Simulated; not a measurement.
# Cu2Hg4Ti2, PBE: a self-consistent calculation at fixed positions

Program: an electronic-structure code (development build), plane waves with its own PAW datasets. The cell is strained, with displaced atoms. It was generated, and needn't be a real material.

## Input

Lengths are in Å, energies in eV and positions fractional. Keys for the starting density, mixing and convergence are left out.

```yaml
crystal:
  lattice:
    - [-2.932442, 6.124139, 3.13377]
    - [3.032195, 0.034787, 3.163949]
    - [3.071062, 3.13342, -0.00408]
  atoms:
    - { symbol: Cu, position: [0.23185, 0.726188, 0.517584], spin: 1.0 }
    - { symbol: Cu, position: [0.720497, 0.22158, 0.444589], spin: 1.0 }
    - { symbol: Hg, position: [0.382701, 0.110373, 0.783569] }
    - { symbol: Hg, position: [0.909121, 0.685432, 0.680421] }
    - { symbol: Hg, position: [0.999351, 0.977323, 0.032721] }
    - { symbol: Hg, position: [0.496373, 0.401673, 0.031555] }
    - { symbol: Ti, position: [0.132421, 0.416006, 0.190451], spin: 1.0 }
    - { symbol: Ti, position: [0.641236, 0.854054, 0.263905], spin: 1.0 }
kpoints:
  mp_grid: { grid: [3, 5, 5], shift: [0.0, 0.0, 0.0] }
magnetization:
  spin_polarized: true
scf:
  occupations: { method: fermi_dirac, width: 0.0152 }
hamiltonian:
  pseudopotentials: { kind: paw }
  xc: pbe
basis:
  ecutwfc: 420
```

## Result

- Free energy: -73496.4763 eV per cell, -9187.0595 eV per atom (its zero depends on the PAW datasets)
- Energy extrapolated to zero smearing: -73496.4743 eV per cell
- Valence electrons: 142
- k-points at the start of the run: 38
- Spin: collinear, with every site's spin moment under 0.01 μB

Electrons near each atom are the smooth valence density's integral over a sphere (radii in Å: Cu 1.40, Hg 1.40, Ti 1.40). The spheres may overlap, only waves up to 11 Å⁻¹ are summed, and the values aren't ionic charges.

| Atom | Electrons |
|---|---|
| Cu 1 | 19.04 |
| Cu 2 | 18.99 |
| Hg 3 | 19.15 |
| Hg 4 | 19.21 |
| Hg 5 | 19.29 |
| Hg 6 | 19.19 |
| Ti 7 | 11.21 |
| Ti 8 | 11.23 |

Long-wave Fourier components of the smooth valence density, as its integral over the cell times exp(-iG·r), in electrons:

| h k l | d, Å | Re | Im |
|---|---|---|---|
| 1 0 0 | 7.042 | 1.02 | -2.53 |
| 0 1 0 | 3.786 | 6.28 | 0.29 |
| 1 0 1 | 3.760 | 6.28 | -5.91 |
| 0 1 1 | 3.700 | -4.79 | -11.3 |
| 0 0 1 | 3.606 | -3.13 | 1.48 |
| 1 1 1 | 3.600 | -4.95 | -18.9 |
| 1 -1 0 | 3.544 | -5.07 | -21.2 |
| 2 0 0 | 3.521 | 3.13 | 2.12 |
| 1 1 0 | 3.158 | 13.0 | 27.8 |
| 2 0 1 | 3.088 | 11.6 | 10.9 |
| 1 -1 -1 | 3.026 | 13.3 | -3.05 |
| 2 1 1 | 2.868 | 6.12 | -1.00 |
| 1 0 -1 | 2.846 | -12.0 | -7.61 |
| 2 -1 0 | 2.776 | 2.43 | 8.58 |

This state isn't known to be the ground state.
